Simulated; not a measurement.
# K2Sc2S2, r2SCAN: a self-consistent calculation at fixed positions

Program: an electronic-structure code (development build), plane waves with its own PAW datasets. The cell is a known structure type with other elements put in, then strained and with its atoms displaced. It was generated, and needn't be a real material.

## Input

Lengths are in Å, energies in eV and positions fractional. Keys for the starting density, mixing and convergence are left out.

```yaml
crystal:
  lattice:
    - [2.729903, 4.823247, 0.003129]
    - [-2.644685, 4.774046, 0.014347]
    - [-0.018423, 0.016571, 8.857648]
  atoms:
    - { symbol: K, position: [0.013737, 0.021573, 0.014583] }
    - { symbol: K, position: [0.095515, 0.935316, 0.48111] }
    - { symbol: Sc, position: [0.688344, 0.662699, 0.267301] }
    - { symbol: Sc, position: [0.374711, 0.325981, 0.751713] }
    - { symbol: S, position: [0.318045, 0.308239, 0.252594] }
    - { symbol: S, position: [0.609965, 0.677881, 0.713776] }
kpoints:
  mp_grid: { grid: [4, 4, 2], shift: [0.5, 0.0, 0.0] }
magnetization:
  spin_polarized: false
scf:
  occupations: { method: fermi_dirac, width: 0.0131 }
  lower_state_search: "off"
hamiltonian:
  pseudopotentials: { kind: paw }
  xc: r2scan
basis:
  ecutwfc: 500
```

## Result

- Free energy: -9178.0350 eV per cell, -1529.6725 eV per atom (its zero depends on the PAW datasets)
- Energy extrapolated to zero smearing: -9178.0306 eV per cell
- Valence electrons: 52
- k-points at the start of the run: 16
- Spin: not polarised

Electrons near each atom are the smooth valence density's integral over a sphere (radii in Å: K 1.40, Sc 1.40, S 1.32). The spheres may overlap, only waves up to 11 Å⁻¹ are summed, and the values aren't ionic charges.

| Atom | Electrons |
|---|---|
| K 1 | 7.81 |
| K 2 | 7.83 |
| Sc 3 | 9.21 |
| Sc 4 | 9.20 |
| S 5 | 5.11 |
| S 6 | 5.12 |

Long-wave Fourier components of the smooth valence density, as its integral over the cell times exp(-iG·r), in electrons:

| h k l | d, Å | Re | Im |
|---|---|---|---|
| 0 0 1 | 8.857 | -2.27 | -1.79 |
| 1 1 0 | 4.798 | 1.51 | -2.71 |
| 1 0 0 | 4.725 | -2.13 | -3.72 |
| 0 1 0 | 4.653 | 1.10 | 1.36 |
| 0 0 2 | 4.429 | -11.0 | 0.48 |
| 1 1 1 | 4.226 | -6.43 | 4.41 |
| 1 1 -1 | 4.212 | 7.91 | -1.55 |
| 1 0 -1 | 4.172 | -3.86 | 6.93 |
| 1 0 1 | 4.166 | 7.92 | -3.46 |
| 0 1 1 | 4.129 | 7.53 | -5.95 |
| 0 1 -1 | 4.110 | -5.00 | -3.78 |
| 1 1 2 | 3.260 | 18.5 | -3.17 |
| 1 1 -2 | 3.248 | 19.2 | -2.38 |
| 1 0 -2 | 3.234 | 19.7 | -4.04 |

This state isn't known to be the ground state.
